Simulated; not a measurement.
# Tb2Cu2Sb4, a composed functional: a self-consistent calculation at fixed positions

Program: an electronic-structure code (development build), plane waves with its own PAW datasets. The cell is strained, with displaced atoms. It was generated, and needn't be a real material.

## Input

Lengths are in Å, energies in eV and positions fractional. Keys for the starting density, mixing and convergence are left out.

```yaml
crystal:
  lattice:
    - [4.230689, 0.045381, 0.072759]
    - [0.045381, 4.179673, -0.083722]
    - [0.169029, -0.194498, 9.6946]
  atoms:
    - { symbol: Tb, position: [0.252652, 0.234008, 0.754648] }
    - { symbol: Tb, position: [0.833091, 0.736615, 0.271246] }
    - { symbol: Cu, position: [0.702659, 0.302393, 0.02034] }
    - { symbol: Cu, position: [0.284197, 0.717785, 0.017779] }
    - { symbol: Sb, position: [0.64508, 0.237117, 0.524132] }
    - { symbol: Sb, position: [0.278744, 0.722245, 0.512298] }
    - { symbol: Sb, position: [0.274714, 0.227185, 0.173731] }
    - { symbol: Sb, position: [0.758415, 0.774331, 0.82353] }
kpoints:
  mp_grid: { grid: [4, 4, 2], shift: [0.0, 0.0, 0.0] }
magnetization:
  spin_polarized: false
scf:
  occupations: { method: fermi_dirac }
  lower_state_search: standard
hamiltonian:
  pseudopotentials: { kind: paw }
  xc: { exchange: r2scan, correlation: pbe }
basis:
  ecutwfc: 500
```

## Result

- Free energy: -59159.9944 eV per cell, -7394.9993 eV per atom (its zero depends on the PAW datasets)
- Energy extrapolated to zero smearing: -59159.9260 eV per cell
- Valence electrons: 136
- k-points at the start of the run: 20
- Spin: not polarised

Electrons near each atom are the smooth valence density's integral over a sphere (radii in Å: Tb 1.40, Cu 1.40, Sb 1.40). The spheres may overlap, only waves up to 11 Å⁻¹ are summed, and the values aren't ionic charges.

| Atom | Electrons |
|---|---|
| Tb 1 | 16.96 |
| Tb 2 | 16.85 |
| Cu 3 | 18.68 |
| Cu 4 | 18.64 |
| Sb 5 | 13.43 |
| Sb 6 | 13.40 |
| Sb 7 | 13.47 |
| Sb 8 | 13.28 |

Long-wave Fourier components of the smooth valence density, as its integral over the cell times exp(-iG·r), in electrons:

| h k l | d, Å | Re | Im |
|---|---|---|---|
| 0 0 1 | 9.684 | 19.6 | -0.92 |
| 0 0 2 | 4.842 | 12.1 | -8.79 |
| 1 0 0 | 4.228 | -11.4 | -4.35 |
| 0 1 0 | 4.176 | -6.11 | 0.40 |
| 1 0 1 | 3.926 | 5.05 | -5.59 |
| 0 1 -1 | 3.893 | -14.6 | -5.42 |
| 1 0 -1 | 3.826 | -7.33 | 4.88 |
| 0 1 1 | 3.780 | 2.99 | 1.88 |
| 1 0 2 | 3.242 | -36.0 | 6.33 |
| 0 1 -2 | 3.228 | 8.95 | -0.78 |
| 0 0 3 | 3.228 | -4.26 | -5.84 |
| 1 0 -2 | 3.131 | -3.63 | -7.68 |
| 0 1 2 | 3.101 | -29.0 | 2.74 |
| 1 1 0 | 3.005 | 5.16 | 11.3 |

This state isn't known to be the ground state.
